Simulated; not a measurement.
# Lu2Sr2Cu2S6, PBE: a self-consistent calculation at fixed positions

Program: an electronic-structure code (development build), plane waves with its own PAW datasets. The cell is strained, with displaced atoms. It was generated, and needn't be a real material.

## Input

Lengths are in Å, energies in eV and positions fractional. Keys for the starting density, mixing and convergence are left out.

```yaml
crystal:
  lattice:
    - [3.961304, 0.023717, 0.009918]
    - [1.941385, -6.492049, -0.027416]
    - [-0.02541, -0.050101, -10.102012]
  atoms:
    - { symbol: Lu, position: [0.011982, 0.992414, 0.004859] }
    - { symbol: Lu, position: [0.991176, 0.999276, 0.496626] }
    - { symbol: Sr, position: [0.735678, 0.516445, 0.747429] }
    - { symbol: Sr, position: [0.237689, 0.499558, 0.250179] }
    - { symbol: Cu, position: [0.46244, 0.05956, 0.758025] }
    - { symbol: Cu, position: [0.520896, 0.947977, 0.254703] }
    - { symbol: S, position: [0.368542, 0.276523, 0.937184] }
    - { symbol: S, position: [0.651174, 0.725433, 0.439279] }
    - { symbol: S, position: [0.627361, 0.731968, 0.065073] }
    - { symbol: S, position: [0.355389, 0.266634, 0.566204] }
    - { symbol: S, position: [0.060879, 0.854042, 0.750576] }
    - { symbol: S, position: [0.912228, 0.139735, 0.248642] }
kpoints:
  mp_grid: { grid: [5, 3, 2], shift: [0.5, 0.0, 0.5] }
magnetization:
  spin_polarized: false
scf:
  occupations: { method: fermi_dirac }
  lower_state_search: "off"
hamiltonian:
  pseudopotentials: { kind: paw }
  xc: pbe
basis:
  ecutwfc: 420
```

## Result

- Free energy: -55235.9114 eV per cell, -4602.9926 eV per atom (its zero depends on the PAW datasets)
- Energy extrapolated to zero smearing: -55235.9114 eV per cell
- Valence electrons: 144
- k-points at the start of the run: 15
- Spin: not polarised

Electrons near each atom are the smooth valence density's integral over a sphere (radii in Å: Lu 1.40, Sr 1.40, Cu 1.40, S 1.32). The spheres may overlap, only waves up to 11 Å⁻¹ are summed, and the values aren't ionic charges.

| Atom | Electrons |
|---|---|
| Lu 1 | 22.88 |
| Lu 2 | 22.87 |
| Sr 3 | 7.99 |
| Sr 4 | 7.97 |
| Cu 5 | 18.72 |
| Cu 6 | 18.76 |
| S 7 | 5.38 |
| S 8 | 5.40 |
| S 9 | 5.42 |
| S 10 | 5.40 |
| S 11 | 5.49 |
| S 12 | 5.52 |

Long-wave Fourier components of the smooth valence density, as its integral over the cell times exp(-iG·r), in electrons:

| h k l | d, Å | Re | Im |
|---|---|---|---|
| 0 0 1 | 10.101 | 0.28 | -1.11 |
| 0 1 0 | 6.503 | 66.0 | 1.30 |
| 0 1 1 | 5.493 | 11.5 | -1.17 |
| 0 1 -1 | 5.444 | -10.7 | 1.93 |
| 0 0 2 | 5.051 | -2.13 | 1.78 |
| 0 1 2 | 4.008 | 15.3 | 3.05 |
| 0 1 -2 | 3.970 | 14.5 | -0.87 |
| 1 0 0 | 3.802 | 4.14 | -1.45 |
| 1 1 0 | 3.777 | 3.25 | 0.45 |
| 1 0 -1 | 3.567 | -2.75 | -1.58 |
| 1 0 1 | 3.549 | 1.03 | -4.32 |
| 1 1 -1 | 3.540 | 1.36 | -0.21 |
| 1 1 1 | 3.535 | -0.67 | -2.31 |
| 0 0 3 | 3.367 | -0.89 | -2.69 |

This state isn't known to be the ground state.
